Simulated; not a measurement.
# Ca12O12, PBEsol +U: a self-consistent calculation at fixed positions

Program: an electronic-structure code (development build), plane waves with its own PAW datasets. The cell is a crystal's, with a point defect. It was generated, and needn't be a real material.

## Input

Lengths are in Å, energies in eV and positions fractional. Keys for the starting density, mixing and convergence are left out.

```yaml
crystal:
  lattice:
    - [0.0, 4.85902518, 4.85902518]
    - [4.85902518, 0.0, 4.85902518]
    - [7.28853777, 7.28853777, 0.0]
  atoms:
    - { symbol: Ca, position: [0.0, 0.0, 0.0] }
    - { symbol: Ca, position: [0.0, 0.0, 0.333333333] }
    - { symbol: Ca, position: [0.009496401, 0.009496401, 0.660335732] }
    - { symbol: Ca, position: [0.009496401, 0.490503599, 0.006330934] }
    - { symbol: Ca, position: [0.0, 0.5, 0.333333333] }
    - { symbol: Ca, position: [0.009496401, 0.490503599, 0.660335732] }
    - { symbol: Ca, position: [0.490503599, 0.009496401, 0.006330934] }
    - { symbol: Ca, position: [0.5, 0.0, 0.333333333] }
    - { symbol: Ca, position: [0.490503599, 0.009496401, 0.660335732] }
    - { symbol: Ca, position: [0.490503599, 0.490503599, 0.006330934] }
    - { symbol: Ca, position: [0.5, 0.5, 0.333333333] }
    - { symbol: Ca, position: [0.5, 0.5, 0.666666667] }
    - { symbol: O, position: [0.25, 0.25, 0.166666667] }
    - { symbol: O, position: [0.25, 0.25, 0.5] }
    - { symbol: O, position: [0.25, 0.25, 0.833333333] }
    - { symbol: O, position: [0.25, 0.75, 0.166666667] }
    - { symbol: O, position: [0.25, 0.75, 0.5] }
    - { symbol: O, position: [0.25, 0.75, 0.833333333] }
    - { symbol: O, position: [0.75, 0.25, 0.166666667] }
    - { symbol: O, position: [0.75, 0.25, 0.5] }
    - { symbol: O, position: [0.75, 0.25, 0.833333333] }
    - { symbol: O, position: [0.75, 0.75, 0.166666667] }
    - { symbol: O, position: [0.75, 0.75, 0.5] }
    - { symbol: O, position: [0.75, 0.75, 0.833333333], spin: 1.0 }
kpoints:
  mp_grid: { grid: [3, 3, 2], shift: [0.5, 0.5, 0.0] }
magnetization:
  spin_polarized: true
scf:
  occupations: { method: fermi_dirac, width: 0.0377 }
hamiltonian:
  pseudopotentials: { kind: paw }
  xc: pbesol
  hubbard:
    projectors: all-electron-ortho-atomic
    sites: [{ species: O, l: p, u_eff: 6.57 }]
basis:
  ecutwfc: 420
total_charge: 1
```

## Result

- Free energy: -28284.9247 eV per cell, -1178.5385 eV per atom (its zero depends on the PAW datasets)
- Energy extrapolated to zero smearing: -28284.9247 eV per cell
- Valence electrons: 191
- k-points at the start of the run: 8
- Spin: collinear
- Total spin moment of the cell: about 1.0 μB

Electrons near each atom are the smooth valence density's integral over a sphere (radii in Å: Ca 1.40, O 0.95). The spheres may overlap, only waves up to 11 Å⁻¹ are summed, and the values aren't ionic charges. The spin moments are the program's own, from other spheres that don't overlap.

| Atom | Electrons | Spin moment, μB |
|---|---|---|
| Ca 1 | 8.55 | 0.00 |
| Ca 2 | 8.55 | 0.00 |
| Ca 3 | 8.55 | 0.00 |
| Ca 4 | 8.55 | 0.00 |
| Ca 5 | 8.54 | 0.00 |
| Ca 6 | 8.55 | 0.00 |
| Ca 7 | 8.55 | 0.00 |
| Ca 8 | 8.54 | 0.00 |
| Ca 9 | 8.55 | 0.00 |
| Ca 10 | 8.55 | 0.00 |
| Ca 11 | 8.55 | 0.00 |
| Ca 12 | 8.55 | 0.00 |
| O 13 | 5.73 | 0.00 |
| O 14 | 5.73 | 0.00 |
| O 15 | 5.70 | 0.00 |
| O 16 | 5.70 | 0.00 |
| O 17 | 5.70 | 0.00 |
| O 18 | 5.70 | 0.00 |
| O 19 | 5.70 | 0.00 |
| O 20 | 5.70 | 0.00 |
| O 21 | 5.70 | 0.00 |
| O 22 | 5.70 | 0.01 |
| O 23 | 5.70 | 0.01 |
| O 24 | 5.44 | 0.88 |

Long-wave Fourier components of the smooth valence density, as its integral over the cell times exp(-iG·r), in electrons:

| h k l | d, Å | Re | Im |
|---|---|---|---|
| 0 0 1 | 8.416 | -1.05 | -1.82 |
| 1 1 1 | 5.951 | 1.28 | 2.22 |
| 0 1 0 | 5.611 | 0.00 | -3.18 |
| 1 0 0 | 5.611 | 0.00 | -3.18 |
| 0 1 1 | 5.611 | 1.25 | -0.72 |
| 1 0 1 | 5.611 | 1.25 | -0.72 |
| 1 1 0 | 4.859 | 0.36 | 0.00 |
| 1 1 2 | 4.859 | -1.44 | 2.49 |
| 0 0 2 | 4.208 | 1.54 | -2.67 |
| 1 0 -1 | 4.082 | -1.50 | -0.86 |
| 0 1 -1 | 4.082 | -1.50 | -0.86 |
| 0 1 2 | 4.082 | -0.36 | -0.21 |
| 1 0 2 | 4.082 | -0.36 | -0.21 |
| 1 1 -1 | 3.436 | -0.32 | 0.56 |

This state isn't known to be the ground state.
